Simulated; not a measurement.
# Cl4Os, PBE: a self-consistent calculation at fixed positions

Program: an electronic-structure code (development build), plane waves with its own PAW datasets. The cell matches entry 4343760 of the Crystallography Open Database, at 0.979 times its volume per atom.

## Input

Lengths are in Å, energies in eV and positions fractional. Keys for the starting density, mixing and convergence are left out.

```yaml
crystal:
  lattice:
    - [3.936025, 4.133099, 0.0]
    - [3.936025, -4.133099, 0.0]
    - [0.0, 0.0, -3.53443]
  atoms:
    - { symbol: Cl, position: [0.1894, 0.8106, 0.5] }
    - { symbol: Cl, position: [0.8106, 0.1894, 0.5] }
    - { symbol: Os, position: [0.0, 0.0, 0.0] }
    - { symbol: Cl, position: [0.2852, 0.2852, 0.0] }
    - { symbol: Cl, position: [0.7148, 0.7148, 0.0] }
kpoints:
  mp_grid: { grid: [3, 3, 5], shift: [0.5, 0.5, 0.5] }
magnetization:
  spin_polarized: false
scf:
  occupations: { method: gaussian, width: 0.0303 }
  lower_state_search: "off"
hamiltonian:
  pseudopotentials: { kind: paw }
  xc: pbe
basis:
  ecutwfc: 420
```

## Result

- Free energy: -15704.1401 eV per cell, -3140.8280 eV per atom (its zero depends on the PAW datasets)
- Energy extrapolated to zero smearing: -15704.1365 eV per cell
- Valence electrons: 44
- k-points at the start of the run: 12
- Spin: not polarised

Electrons near each atom are the smooth valence density's integral over a sphere (radii in Å: Cl 1.28, Os 1.40). The spheres may overlap, only waves up to 11 Å⁻¹ are summed, and the values aren't ionic charges.

| Atom | Electrons |
|---|---|
| Cl 1 | 6.29 |
| Cl 2 | 6.29 |
| Os 3 | 15.02 |
| Cl 4 | 6.24 |
| Cl 5 | 6.24 |

Long-wave Fourier components of the smooth valence density, as its integral over the cell times exp(-iG·r), in electrons:

| h k l | d, Å | Re | Im |
|---|---|---|---|
| 0 1 0 | 5.701 | 15.0 | 0.00 |
| 1 0 0 | 5.701 | 15.0 | 0.00 |
| 1 -1 0 | 4.133 | 14.2 | 0.00 |
| 1 1 0 | 3.936 | 11.8 | 0.00 |
| 0 0 1 | 3.534 | 10.3 | 0.00 |
| 0 1 1 | 3.004 | 4.93 | 0.00 |
| 0 1 -1 | 3.004 | 4.93 | 0.00 |
| 1 0 1 | 3.004 | 4.93 | 0.00 |
| 1 0 -1 | 3.004 | 4.93 | 0.00 |
| 0 2 0 | 2.850 | -1.85 | 0.00 |
| 2 0 0 | 2.850 | -1.85 | 0.00 |
| 1 -1 1 | 2.686 | 17.9 | 0.00 |
| 1 -1 -1 | 2.686 | 17.9 | 0.00 |
| 1 1 1 | 2.630 | -2.94 | 0.00 |

This state isn't known to be the ground state.
